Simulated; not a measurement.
# Rb2H6, a composed functional: a self-consistent calculation at fixed positions

Program: an electronic-structure code (development build), plane waves with its own PAW datasets. The cell is a known structure type with other elements put in, at an estimated volume, with no exact symmetry. It was generated, and needn't be a real material.

## Input

Lengths are in Å, energies in eV and positions fractional. Keys for the starting density, mixing and convergence are left out.

```yaml
crystal:
  lattice:
    - [2.77312152, 4.81843016, 0.02562268]
    - [-2.85833184, 4.86762588, -0.05864779]
    - [0.10304918, -3.24557458, 4.94955837]
  atoms:
    - { symbol: Rb, position: [0.992998, 0.002804, 0.994645] }
    - { symbol: Rb, position: [0.498017, 0.498199, 0.486419] }
    - { symbol: H, position: [0.863438, 0.61618, 0.740373] }
    - { symbol: H, position: [0.268691, 0.871075, 0.747793] }
    - { symbol: H, position: [0.60698, 0.253744, 0.750164] }
    - { symbol: H, position: [0.110342, 0.382648, 0.239716] }
    - { symbol: H, position: [0.743296, 0.103671, 0.211854] }
    - { symbol: H, position: [0.361903, 0.764001, 0.252858] }
kpoints:
  mp_grid: { grid: [4, 4, 4], shift: [0.0, 0.5, 0.5] }
magnetization:
  spin_polarized: false
scf:
  occupations: { method: methfessel_paxton, width: 0.0117 }
  lower_state_search: "off"
hamiltonian:
  pseudopotentials: { kind: paw }
  xc:
    exchange: { pbe: { weight: 1.0, kappa: 0.567, mu: 0.2786 } }
    correlation: lda
basis:
  ecutwfc: 420
```

## Result

- Free energy: -6757.3346 eV per cell, -844.6668 eV per atom (its zero depends on the PAW datasets)
- Energy extrapolated to zero smearing: -6757.3346 eV per cell
- Valence electrons: 24
- k-points at the start of the run: 32
- Spin: not polarised

Electrons near each atom are the smooth valence density's integral over a sphere (radii in Å: Rb 1.40, H 0.66). The spheres may overlap, only waves up to 11 Å⁻¹ are summed, and the values aren't ionic charges.

| Atom | Electrons |
|---|---|
| Rb 1 | 7.61 |
| Rb 2 | 7.60 |
| H 3 | 0.59 |
| H 4 | 0.58 |
| H 5 | 0.57 |
| H 6 | 0.59 |
| H 7 | 0.59 |
| H 8 | 0.58 |

Long-wave Fourier components of the smooth valence density, as its integral over the cell times exp(-iG·r), in electrons:

| h k l | d, Å | Re | Im |
|---|---|---|---|
| 0 0 1 | 4.937 | 0.22 | -0.30 |
| 1 0 0 | 4.623 | -0.17 | 0.17 |
| 0 1 0 | 4.615 | 0.05 | -0.09 |
| 1 1 -1 | 4.611 | -0.04 | 0.49 |
| 0 1 -1 | 4.145 | 12.1 | -0.76 |
| 1 1 0 | 4.041 | 11.7 | 0.24 |
| 1 0 -1 | 4.005 | 11.9 | 0.06 |
| 1 0 1 | 2.971 | 7.64 | 0.63 |
| 1 1 -2 | 2.950 | 7.50 | -0.67 |
| 0 1 1 | 2.914 | 7.66 | 0.16 |
| 1 2 -1 | 2.822 | 5.80 | -0.29 |
| 1 -1 0 | 2.814 | 5.59 | 0.18 |
| 2 1 -1 | 2.780 | 5.59 | -0.07 |
| 0 1 -2 | 2.569 | 0.23 | 0.25 |

This state isn't known to be the ground state.
